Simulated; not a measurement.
# Li6Ti4O8, PBE +U: a self-consistent calculation at fixed positions

Program: an electronic-structure code (development build), plane waves with its own PAW datasets. The cell is a known structure type with other elements put in, at an estimated volume. It was generated, and needn't be a real material.

## Input

Lengths are in Å, energies in eV and positions fractional. Keys for the starting density, mixing and convergence are left out.

```yaml
crystal:
  lattice:
    - [5.0406562, 1.40789694, 0.0]
    - [-5.0406562, 4.22369081, 0.0]
    - [-1.46183033, 1.40789694, -6.42989233]
  atoms:
    - { symbol: Li, position: [0.25, 0.75, 0.5] }
    - { symbol: Li, position: [0.75, 0.25, 0.5] }
    - { symbol: Li, position: [0.477, 0.885, 0.868] }
    - { symbol: Li, position: [0.977, 0.385, 0.868] }
    - { symbol: Li, position: [0.023, 0.615, 0.132] }
    - { symbol: Li, position: [0.523, 0.115, 0.132] }
    - { symbol: Ti, position: [0.1049, 0.056, 0.7271], spin: 1.0 }
    - { symbol: Ti, position: [0.6049, 0.556, 0.7271], spin: 1.0 }
    - { symbol: Ti, position: [0.3951, 0.444, 0.2729], spin: 1.0 }
    - { symbol: Ti, position: [0.8951, 0.944, 0.2729], spin: -1.0 }
    - { symbol: O, position: [0.17855, 0.38855, 0.6558] }
    - { symbol: O, position: [0.67855, 0.88855, 0.6558] }
    - { symbol: O, position: [0.32145, 0.11145, 0.3442] }
    - { symbol: O, position: [0.82145, 0.61145, 0.3442] }
    - { symbol: O, position: [0.47405, 0.78235, 0.1789] }
    - { symbol: O, position: [0.97405, 0.28235, 0.1789] }
    - { symbol: O, position: [0.02595, 0.71765, 0.8211] }
    - { symbol: O, position: [0.52595, 0.21765, 0.8211] }
kpoints:
  mp_grid: { grid: [4, 4, 3], shift: [0.5, 0.5, 0.0] }
magnetization:
  spin_polarized: true
scf:
  occupations: { method: fermi_dirac, width: 0.0636 }
hamiltonian:
  pseudopotentials: { kind: paw }
  xc: pbe
  hubbard:
    projectors: all-electron-ortho-atomic
    sites: [{ species: Ti, l: d, u_eff: 5.07 }]
basis:
  ecutwfc: 420
```

## Result

- Free energy: -15770.6948 eV per cell, -876.1497 eV per atom (its zero depends on the PAW datasets)
- Energy extrapolated to zero smearing: -15770.6948 eV per cell
- Valence electrons: 114
- k-points at the start of the run: 24
- Spin: collinear
- Total spin moment of the cell: about 0.0 μB

Electrons near each atom are the smooth valence density's integral over a sphere (radii in Å: Li 1.40, Ti 1.40, O 0.95). The spheres may overlap, only waves up to 11 Å⁻¹ are summed, and the values aren't ionic charges. The spin moments are the program's own, from other spheres that don't overlap.

| Atom | Electrons | Spin moment, μB |
|---|---|---|
| Li 1 | 3.13 | 0.00 |
| Li 2 | 3.10 | 0.00 |
| Li 3 | 3.82 | 0.00 |
| Li 4 | 3.83 | 0.00 |
| Li 5 | 3.82 | 0.00 |
| Li 6 | 3.83 | 0.00 |
| Ti 7 | 11.97 | 0.92 |
| Ti 8 | 11.82 | 0.56 |
| Ti 9 | 11.97 | -0.92 |
| Ti 10 | 11.82 | -0.56 |
| O 11 | 5.83 | -0.05 |
| O 12 | 5.83 | -0.06 |
| O 13 | 5.83 | 0.05 |
| O 14 | 5.83 | 0.06 |
| O 15 | 5.82 | 0.04 |
| O 16 | 5.82 | 0.03 |
| O 17 | 5.82 | -0.04 |
| O 18 | 5.82 | -0.03 |

Long-wave Fourier components of the smooth valence density, as its integral over the cell times exp(-iG·r), in electrons:

| h k l | d, Å | Re | Im |
|---|---|---|---|
| 0 0 1 | 6.430 | -6.92 | 0.00 |
| 0 1 0 | 5.234 | 0.00 | -0.10 |
| 1 -1 0 | 4.915 | 21.4 | 0.00 |
| 0 1 1 | 4.709 | 0.00 | 0.23 |
| 1 -1 -1 | 4.404 | -19.9 | 0.00 |
| 1 0 0 | 4.316 | 0.00 | -0.15 |
| 0 1 -1 | 3.620 | 0.00 | -0.25 |
| 1 0 1 | 3.620 | 0.00 | 0.25 |
| 1 0 -1 | 3.548 | 0.00 | -0.15 |
| 1 -1 1 | 3.544 | -3.64 | 0.00 |
| 1 -2 -1 | 3.216 | 0.00 | -0.24 |
| 0 0 2 | 3.215 | -45.0 | 0.00 |
| 1 -2 0 | 3.130 | 0.00 | 0.02 |
| 1 -1 -2 | 3.014 | -50.5 | 0.00 |

This state isn't known to be the ground state.
